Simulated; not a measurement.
# Ga, r2SCAN: a self-consistent calculation at fixed positions

Program: an electronic-structure code (development build), plane waves with its own PAW datasets. The system is an isolated atom, molecule or cluster in a periodic box.

## Input

Lengths are in Å, energies in eV and positions fractional. Keys for the starting density, mixing and convergence are left out.

```yaml
crystal:
  lattice:
    - [9.870355, 0.0, 0.0]
    - [0.0, 8.287225, 0.0]
    - [0.0, 0.0, 8.729809]
  atoms:
    - { symbol: Ga, position: [0.897933, 0.961914, 0.455837] }
kpoints:
  mp_grid: { grid: [1, 1, 1], shift: [0.0, 0.0, 0.0] }
magnetization:
  spin_polarized: false
scf:
  occupations: { method: fermi_dirac }
  lower_state_search: "off"
hamiltonian:
  pseudopotentials: { kind: paw }
  xc: r2scan
basis:
  ecutwfc: 500
```

## Result

- Free energy: -3787.1247 eV per cell, -3787.1247 eV per atom (its zero depends on the PAW datasets)
- Energy extrapolated to zero smearing: -3786.9926 eV per cell
- Valence electrons: 13
- k-points at the start of the run: 1
- Spin: not polarised

Electrons near each atom are the smooth valence density's integral over a sphere (radii in Å: Ga 1.40). The spheres may overlap, only waves up to 11 Å⁻¹ are summed, and the values aren't ionic charges.

| Atom | Electrons |
|---|---|
| Ga 1 | 11.48 |

Long-wave Fourier components of the smooth valence density, as its integral over the cell times exp(-iG·r), in electrons:

| h k l | d, Å | Re | Im |
|---|---|---|---|
| 1 0 0 | 9.870 | 9.90 | 7.39 |
| 0 0 1 | 8.730 | -11.8 | -3.35 |
| 0 1 0 | 8.287 | 11.9 | 2.89 |
| 1 0 1 | 6.539 | -7.11 | -9.31 |
| 1 0 -1 | 6.539 | -10.9 | -4.17 |
| 1 1 0 | 6.347 | 7.43 | 9.00 |
| 1 -1 0 | 6.347 | 10.7 | 4.57 |
| 0 1 1 | 6.010 | -10.1 | -5.72 |
| 0 1 -1 | 6.010 | -11.6 | 0.44 |
| 1 1 1 | 5.133 | -4.46 | -10.2 |
| 1 1 -1 | 5.133 | -9.16 | -6.31 |
| 1 -1 1 | 5.133 | -8.65 | -6.99 |
| 1 -1 -1 | 5.133 | -11.0 | -1.38 |
| 2 0 0 | 4.935 | 3.10 | 10.5 |

This state isn't known to be the ground state.
